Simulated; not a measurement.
# Os2Zr2, r2SCAN with spin-orbit coupling: a self-consistent calculation at fixed positions

Program: an electronic-structure code (development build), plane waves with its own PAW datasets. The cell is a known structure type with other elements put in, at an estimated volume. It was generated, and needn't be a real material.

## Input

Lengths are in Å, energies in eV and positions fractional. Keys for the starting density, mixing and convergence are left out.

```yaml
crystal:
  lattice:
    - [3.205347, 3.205347, 0.0]
    - [0.0, 3.205347, 3.205347]
    - [3.205347, 0.0, 3.205347]
  atoms:
    - { symbol: Os, position: [0.0, 0.0, 0.0], spin: 2, spin_axis: [0.70711, 0.0, 0.70711] }
    - { symbol: Os, position: [0.5, 0.5, 0.5], spin: 2, spin_axis: [0.70711, 0.0, 0.70711] }
    - { symbol: Zr, position: [0.25, 0.25, 0.25] }
    - { symbol: Zr, position: [0.75, 0.75, 0.75] }
kpoints:
  mp_grid: { grid: [5, 5, 5], shift: [0.0, 0.0, 0.0] }
magnetization:
  noncollinear: true
  spin_orbit: true
scf:
  occupations: { method: fermi_dirac, width: 0.081 }
hamiltonian:
  pseudopotentials: { kind: paw_fr }
  xc: r2scan
basis:
  ecutwfc: 500
```

## Result

- Free energy: -31128.2518 eV per cell, -7782.0629 eV per atom (its zero depends on the PAW datasets)
- Energy extrapolated to zero smearing: -31128.2456 eV per cell
- Valence electrons: 56
- k-points at the start of the run: 27
- Spin: spinor wavefunctions, with every site's spin moment under 0.01 μB

Electrons near each atom are the smooth valence density's integral over a sphere (radii in Å: Os 1.40, Zr 1.40). The spheres may overlap, only waves up to 11 Å⁻¹ are summed, and the values aren't ionic charges.

| Atom | Electrons |
|---|---|
| Os 1 | 15.05 |
| Os 2 | 15.05 |
| Zr 3 | 10.37 |
| Zr 4 | 10.37 |

Long-wave Fourier components of the smooth valence density, as its integral over the cell times exp(-iG·r), in electrons:

| h k l | d, Å | Re | Im |
|---|---|---|---|
| 0 1 1 | 3.205 | 6.68 | 0.00 |
| 1 0 1 | 3.205 | 6.68 | 0.00 |
| 1 1 0 | 3.205 | 6.68 | 0.00 |
| 0 1 -1 | 2.267 | 20.5 | 0.00 |
| 1 0 -1 | 2.267 | 20.5 | 0.00 |
| 1 1 2 | 2.267 | 20.5 | 0.00 |
| 1 2 1 | 2.267 | 20.5 | 0.00 |
| 1 -1 0 | 2.267 | 20.5 | 0.00 |
| 2 1 1 | 2.267 | 20.5 | 0.00 |
| 0 0 2 | 1.851 | 3.27 | 0.00 |
| 0 2 0 | 1.851 | 3.27 | 0.00 |
| 2 0 0 | 1.851 | 3.27 | 0.00 |
| 2 2 2 | 1.851 | 3.27 | 0.00 |
| 0 2 2 | 1.603 | 9.59 | 0.00 |

This state isn't known to be the ground state.
